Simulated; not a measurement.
# Sc4H8As, r2SCAN: a self-consistent calculation at fixed positions

Program: an electronic-structure code (development build), plane waves with its own PAW datasets. The cell is a crystal's, with a point defect. It was generated, and needn't be a real material.

## Input

Lengths are in Å, energies in eV and positions fractional. Keys for the starting density, mixing and convergence are left out.

```yaml
crystal:
  lattice:
    - [-4.976662, -0.014038, -0.008093]
    - [0.008093, -0.011447, 5.028928]
    - [2.506416, 5.010793, 2.507063]
  atoms:
    - { symbol: Sc, position: [0.010425, 0.033448, 0.984953] }
    - { symbol: Sc, position: [0.505632, 0.495164, 0.02015] }
    - { symbol: Sc, position: [0.756907, 0.775101, 0.52322] }
    - { symbol: Sc, position: [0.253782, 0.254822, 0.493087] }
    - { symbol: H, position: [0.858807, 0.121836, 0.252814] }
    - { symbol: H, position: [0.357549, 0.601119, 0.259916] }
    - { symbol: H, position: [0.670544, 0.848733, 0.763428] }
    - { symbol: H, position: [0.138307, 0.407244, 0.748453] }
    - { symbol: H, position: [0.6072, 0.384125, 0.729659] }
    - { symbol: H, position: [0.115577, 0.893332, 0.757436] }
    - { symbol: H, position: [0.89191, 0.632475, 0.246998] }
    - { symbol: H, position: [0.355768, 0.156494, 0.215771] }
    - { symbol: As, position: [0.828076, 0.201869, 0.492464] }
kpoints:
  mp_grid: { grid: [4, 4, 4], shift: [0.5, 0.0, 0.0] }
magnetization:
  spin_polarized: false
scf:
  occupations: { method: fermi_dirac, width: 0.0765 }
hamiltonian:
  pseudopotentials: { kind: paw }
  xc: r2scan
total_charge: 2
basis:
  ecutwfc: 500
```

## Result

- Free energy: -13575.9642 eV per cell, -1044.3049 eV per atom (its zero depends on the PAW datasets)
- Energy extrapolated to zero smearing: -13575.9319 eV per cell
- Valence electrons: 65
- k-points at the start of the run: 32
- Spin: not polarised

Electrons near each atom are the smooth valence density's integral over a sphere (radii in Å: Sc 1.40, H 0.66, As 1.40). The spheres may overlap, only waves up to 11 Å⁻¹ are summed, and the values aren't ionic charges.

| Atom | Electrons |
|---|---|
| Sc 1 | 9.42 |
| Sc 2 | 9.48 |
| Sc 3 | 9.83 |
| Sc 4 | 9.78 |
| H 5 | 0.69 |
| H 6 | 0.66 |
| H 7 | 0.68 |
| H 8 | 0.66 |
| H 9 | 0.66 |
| H 10 | 0.70 |
| H 11 | 0.63 |
| H 12 | 0.69 |
| As 13 | 15.11 |

Long-wave Fourier components of the smooth valence density, as its integral over the cell times exp(-iG·r), in electrons:

| h k l | d, Å | Re | Im |
|---|---|---|---|
| 0 0 1 | 5.009 | -12.7 | 0.02 |
| 0 1 0 | 4.503 | 4.04 | -13.8 |
| 0 1 1 | 4.486 | -6.84 | 11.9 |
| 1 0 -1 | 4.467 | -4.71 | -12.8 |
| 1 0 0 | 4.447 | 6.14 | 10.5 |
| 1 -1 -1 | 3.543 | 7.74 | -9.65 |
| 1 1 0 | 3.532 | 10.8 | -1.30 |
| 1 1 -1 | 2.896 | 13.8 | -0.13 |
| 1 -1 -2 | 2.894 | 17.6 | 10.6 |
| 1 -1 0 | 2.892 | 18.0 | 8.33 |
| 1 1 1 | 2.877 | 13.8 | -2.61 |
| 0 1 -1 | 2.788 | -1.80 | 6.69 |
| 1 0 -2 | 2.780 | 3.09 | 4.94 |
| 0 1 2 | 2.776 | 6.68 | -8.37 |

This state isn't known to be the ground state.
